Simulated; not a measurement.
# Li2CuO2, r2SCAN: a self-consistent calculation at fixed positions

Program: an electronic-structure code (development build), plane waves with its own PAW datasets. The cell matches entry 1006072 of the Crystallography Open Database, at 1.037 times its volume per atom.

## Input

Lengths are in Å, energies in eV and positions fractional. Keys for the starting density, mixing and convergence are left out.

```yaml
crystal:
  lattice:
    - [-1.84956628, 1.44758392, 4.74598927]
    - [1.84956628, -1.44758392, 4.74598927]
    - [1.84956628, 1.44758392, -4.74598927]
  atoms:
    - { symbol: Li, position: [0.2869, 0.7869, 0.5] }
    - { symbol: Li, position: [0.7131, 0.2131, 0.5] }
    - { symbol: Cu, position: [0.0, 0.5, 0.5] }
    - { symbol: O, position: [0.3577, 0.3577, 0.0] }
    - { symbol: O, position: [0.6423, 0.6423, 0.0] }
kpoints:
  mp_grid: { grid: [6, 5, 8], shift: [0.5, 0.0, 0.5] }
magnetization:
  spin_polarized: false
scf:
  occupations: { method: methfessel_paxton, width: 0.0828 }
  lower_state_search: "off"
hamiltonian:
  pseudopotentials: { kind: paw }
  xc: r2scan
basis:
  ecutwfc: 500
```

## Result

- Free energy: -8180.8564 eV per cell, -1636.1713 eV per atom (its zero depends on the PAW datasets)
- Energy extrapolated to zero smearing: -8180.8564 eV per cell
- Valence electrons: 37
- k-points at the start of the run: 120
- Spin: not polarised

Electrons near each atom are the smooth valence density's integral over a sphere (radii in Å: Li 1.40, Cu 1.40, O 0.95). The spheres may overlap, only waves up to 11 Å⁻¹ are summed, and the values aren't ionic charges.

| Atom | Electrons |
|---|---|
| Li 1 | 3.69 |
| Li 2 | 3.69 |
| Cu 3 | 18.92 |
| O 4 | 5.70 |
| O 5 | 5.70 |

Long-wave Fourier components of the smooth valence density, as its integral over the cell times exp(-iG·r), in electrons:

| h k l | d, Å | Re | Im |
|---|---|---|---|
| 1 1 -1 | 4.746 | 10.2 | 0.00 |
| 0 1 0 | 3.447 | -20.5 | 0.00 |
| 1 0 -1 | 3.447 | -20.5 | 0.00 |
| 0 1 -1 | 2.769 | 7.73 | 0.00 |
| 1 0 0 | 2.769 | 7.73 | 0.00 |
| 1 2 -1 | 2.404 | -8.25 | 0.00 |
| 2 1 -2 | 2.404 | -8.25 | 0.00 |
| 2 2 -2 | 2.373 | 8.13 | 0.00 |
| 0 0 1 | 2.280 | -8.65 | 0.00 |
| 1 -1 0 | 2.280 | -8.65 | 0.00 |
| 1 2 -2 | 2.136 | 20.0 | 0.00 |
| 2 1 -1 | 2.136 | 20.0 | 0.00 |
| 0 2 -1 | 2.055 | -10.3 | 0.00 |
| 1 1 0 | 2.055 | -10.3 | 0.00 |

This state isn't known to be the ground state.
